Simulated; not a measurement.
# Lu2Co4, a composed functional: a self-consistent calculation at fixed positions

Program: an electronic-structure code (development build), plane waves with its own PAW datasets. The cell matches entry 1524387 of the Crystallography Open Database, at 1.027 times its volume per atom.

## Input

Lengths are in Å, energies in eV and positions fractional. Keys for the starting density, mixing and convergence are left out.

```yaml
crystal:
  lattice:
    - [0.0, 3.59302369, 3.59302369]
    - [3.59302369, 0.0, 3.59302369]
    - [3.59302369, 3.59302369, 0.0]
  atoms:
    - { symbol: Lu, position: [0.0, 0.0, 0.0] }
    - { symbol: Lu, position: [0.25, 0.25, 0.25] }
    - { symbol: Co, position: [0.625, 0.625, 0.625] }
    - { symbol: Co, position: [0.125, 0.625, 0.625] }
    - { symbol: Co, position: [0.625, 0.625, 0.125] }
    - { symbol: Co, position: [0.625, 0.125, 0.625] }
kpoints:
  mp_grid: { grid: [4, 4, 4], shift: [0.0, 0.0, 0.0] }
magnetization:
  spin_polarized: false
scf:
  occupations: { method: fermi_dirac }
  lower_state_search: "off"
hamiltonian:
  pseudopotentials: { kind: paw }
  xc: { exchange: { b88: 0.58, pbe: 0.42 }, correlation: pbe }
basis:
  ecutwfc: 420
```

## Result

- Free energy: -50029.0076 eV per cell, -8338.1679 eV per atom (its zero depends on the PAW datasets)
- Energy extrapolated to zero smearing: -50028.8465 eV per cell
- Valence electrons: 118
- k-points at the start of the run: 8
- Spin: not polarised

Electrons near each atom are the smooth valence density's integral over a sphere (radii in Å: Lu 1.40, Co 1.39). The spheres may overlap, only waves up to 11 Å⁻¹ are summed, and the values aren't ionic charges.

| Atom | Electrons |
|---|---|
| Lu 1 | 23.00 |
| Lu 2 | 23.00 |
| Co 3 | 16.74 |
| Co 4 | 16.74 |
| Co 5 | 16.74 |
| Co 6 | 16.74 |

Long-wave Fourier components of the smooth valence density, as its integral over the cell times exp(-iG·r), in electrons:

| h k l | d, Å | Re | Im |
|---|---|---|---|
| 0 1 0 | 4.149 | -0.30 | 0.30 |
| 1 0 0 | 4.149 | -0.30 | 0.30 |
| 0 0 1 | 4.149 | -0.30 | 0.30 |
| 1 1 1 | 4.149 | -0.30 | -0.30 |
| 0 1 -1 | 2.541 | 30.8 | 0.00 |
| 1 0 -1 | 2.541 | 30.8 | 0.00 |
| 1 2 1 | 2.541 | 30.8 | 0.00 |
| 1 -1 0 | 2.541 | 30.8 | 0.00 |
| 2 1 1 | 2.541 | 30.8 | 0.00 |
| 1 1 2 | 2.541 | 30.8 | 0.00 |
| 0 2 1 | 2.167 | 28.0 | 28.0 |
| 2 0 1 | 2.167 | 28.0 | 28.0 |
| 1 1 -1 | 2.167 | 28.0 | -28.0 |
| 1 2 0 | 2.167 | 28.0 | 28.0 |

This state isn't known to be the ground state.
